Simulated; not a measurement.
# Yb2P4Ni4, PBE +U: a self-consistent calculation at fixed positions

Program: an electronic-structure code (development build), plane waves with its own PAW datasets. The cell matches entry 1538727 of the Crystallography Open Database, at 1.009 times its volume per atom.

## Input

Lengths are in Å, energies in eV and positions fractional. Keys for the starting density, mixing and convergence are left out.

```yaml
crystal:
  lattice:
    - [-3.84484622, 3.84484622, 9.35308768]
    - [1.92242311, -1.92242311, 4.67654384]
    - [1.92242311, 1.92242311, -4.67654384]
  atoms:
    - { symbol: Yb, position: [0.0, 0.0, 0.0] }
    - { symbol: Yb, position: [0.5, 0.0, 0.0] }
    - { symbol: P, position: [0.1875, 0.375, 0.0] }
    - { symbol: P, position: [0.6875, 0.375, 0.0] }
    - { symbol: P, position: [0.3125, 0.625, 0.0] }
    - { symbol: P, position: [0.8125, 0.625, 0.0] }
    - { symbol: Ni, position: [0.375, 0.25, 0.5] }
    - { symbol: Ni, position: [0.875, 0.25, 0.5] }
    - { symbol: Ni, position: [0.125, 0.75, 0.5] }
    - { symbol: Ni, position: [0.625, 0.75, 0.5] }
kpoints:
  mp_grid: { grid: [3, 5, 7], shift: [0.5, 0.0, 0.0] }
magnetization:
  spin_polarized: true
scf:
  occupations: { method: fermi_dirac, width: 0.0463 }
hamiltonian:
  pseudopotentials: { kind: paw }
  xc: pbe
  hubbard:
    projectors: atomic
    sites:
      - { species: Ni, l: d, u_eff: 1.49 }
      - { species: Yb, l: f, u_eff: 3.56 }
basis:
  ecutwfc: 420
```

## Result

- Free energy: -53977.9646 eV per cell, -5397.7965 eV per atom (its zero depends on the PAW datasets)
- Energy extrapolated to zero smearing: -53977.9514 eV per cell
- Valence electrons: 140
- k-points at the start of the run: 53
- Spin: collinear, with every site's spin moment under 0.01 μB

Electrons near each atom are the smooth valence density's integral over a sphere (radii in Å: Yb 1.40, P 1.39, Ni 1.38). The spheres may overlap, only waves up to 11 Å⁻¹ are summed, and the values aren't ionic charges.

| Atom | Electrons |
|---|---|
| Yb 1 | 22.26 |
| Yb 2 | 22.26 |
| P 3 | 5.04 |
| P 4 | 5.04 |
| P 5 | 5.04 |
| P 6 | 5.04 |
| Ni 7 | 18.29 |
| Ni 8 | 18.29 |
| Ni 9 | 18.29 |
| Ni 10 | 18.29 |

Long-wave Fourier components of the smooth valence density, as its integral over the cell times exp(-iG·r), in electrons:

| h k l | d, Å | Re | Im |
|---|---|---|---|
| 2 1 -1 | 4.676 | -23.4 | 0.00 |
| 0 1 -1 | 3.556 | 29.3 | 0.00 |
| 0 1 0 | 3.556 | 29.3 | 0.00 |
| 2 0 0 | 3.556 | 29.3 | 0.00 |
| 2 0 -1 | 3.556 | 29.4 | 0.00 |
| 0 0 1 | 2.719 | -15.5 | 0.00 |
| 2 -1 0 | 2.719 | -15.5 | 0.00 |
| 2 2 -1 | 2.422 | 31.2 | 0.00 |
| 2 2 -2 | 2.422 | 31.2 | 0.00 |
| 4 1 -1 | 2.422 | 31.2 | 0.00 |
| 4 1 -2 | 2.422 | 31.2 | 0.00 |
| 2 1 0 | 2.350 | 75.2 | 0.00 |
| 0 2 -1 | 2.350 | 75.2 | 0.00 |
| 2 1 -2 | 2.350 | 75.2 | 0.00 |

This state isn't known to be the ground state.
